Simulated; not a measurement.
# Na2MnC2O6, r2SCAN: a self-consistent calculation at fixed positions

Program: an electronic-structure code (development build), plane waves with its own PAW datasets. The cell is a known structure type with other elements put in, then strained and with its atoms displaced. It was generated, and needn't be a real material.

## Input

Lengths are in Å, energies in eV and positions fractional. Keys for the starting density, mixing and convergence are left out.

```yaml
crystal:
  lattice:
    - [2.47348, 4.280255, -0.045996]
    - [-2.416197, 4.247183, -0.050008]
    - [-0.014655, -2.903821, 5.616069]
  atoms:
    - { symbol: Na, position: [0.220051, 0.196121, 0.62354] }
    - { symbol: Na, position: [0.80981, 0.7557, 0.41207] }
    - { symbol: Mn, position: [0.977953, 0.001122, 0.970639] }
    - { symbol: C, position: [0.595482, 0.600457, 0.764807] }
    - { symbol: C, position: [0.41629, 0.392661, 0.218566] }
    - { symbol: O, position: [0.791465, 0.308738, 0.763603] }
    - { symbol: O, position: [0.619693, 0.831647, 0.758328] }
    - { symbol: O, position: [0.336629, 0.66069, 0.785124] }
    - { symbol: O, position: [0.20053, 0.675726, 0.196114] }
    - { symbol: O, position: [0.332171, 0.20615, 0.240152] }
    - { symbol: O, position: [0.735742, 0.328296, 0.258029] }
kpoints:
  mp_grid: { grid: [5, 5, 3], shift: [0.0, 0.5, 0.0] }
magnetization:
  spin_polarized: false
scf:
  occupations: { method: fermi_dirac, width: 0.0896 }
  lower_state_search: "off"
hamiltonian:
  pseudopotentials: { kind: paw }
  xc: r2scan
basis:
  ecutwfc: 500
```

## Result

- Free energy: -10795.3639 eV per cell, -981.3967 eV per atom (its zero depends on the PAW datasets)
- Energy extrapolated to zero smearing: -10795.2568 eV per cell
- Valence electrons: 77
- k-points at the start of the run: 38
- Spin: not polarised

Electrons near each atom are the smooth valence density's integral over a sphere (radii in Å: Na 1.40, Mn 1.40, C 1.06, O 0.95). The spheres may overlap, only waves up to 11 Å⁻¹ are summed, and the values aren't ionic charges.

| Atom | Electrons |
|---|---|
| Na 1 | 8.52 |
| Na 2 | 8.42 |
| Mn 3 | 14.45 |
| C 4 | 6.76 |
| C 5 | 5.86 |
| O 6 | 6.07 |
| O 7 | 6.15 |
| O 8 | 6.15 |
| O 9 | 6.00 |
| O 10 | 6.03 |
| O 11 | 5.89 |

Long-wave Fourier components of the smooth valence density, as its integral over the cell times exp(-iG·r), in electrons:

| h k l | d, Å | Re | Im |
|---|---|---|---|
| 0 0 1 | 5.583 | 5.32 | 3.99 |
| 1 1 -1 | 4.153 | 8.39 | 0.72 |
| 1 0 0 | 4.125 | 5.00 | 1.30 |
| 0 1 0 | 4.077 | 5.08 | -0.64 |
| 1 0 -1 | 3.816 | 9.56 | 0.03 |
| 0 1 -1 | 3.785 | 11.0 | -4.10 |
| 1 1 0 | 3.765 | 8.00 | -0.92 |
| 1 1 -2 | 3.021 | 2.09 | -0.27 |
| 1 0 1 | 2.974 | 4.85 | -3.09 |
| 0 1 1 | 2.953 | 4.51 | 4.90 |
| 0 0 2 | 2.792 | -15.7 | 2.78 |
| 1 0 -2 | 2.647 | 33.2 | -0.38 |
| 0 1 -2 | 2.639 | 26.4 | 2.65 |
| 1 1 1 | 2.606 | 31.6 | 4.12 |

This state isn't known to be the ground state.
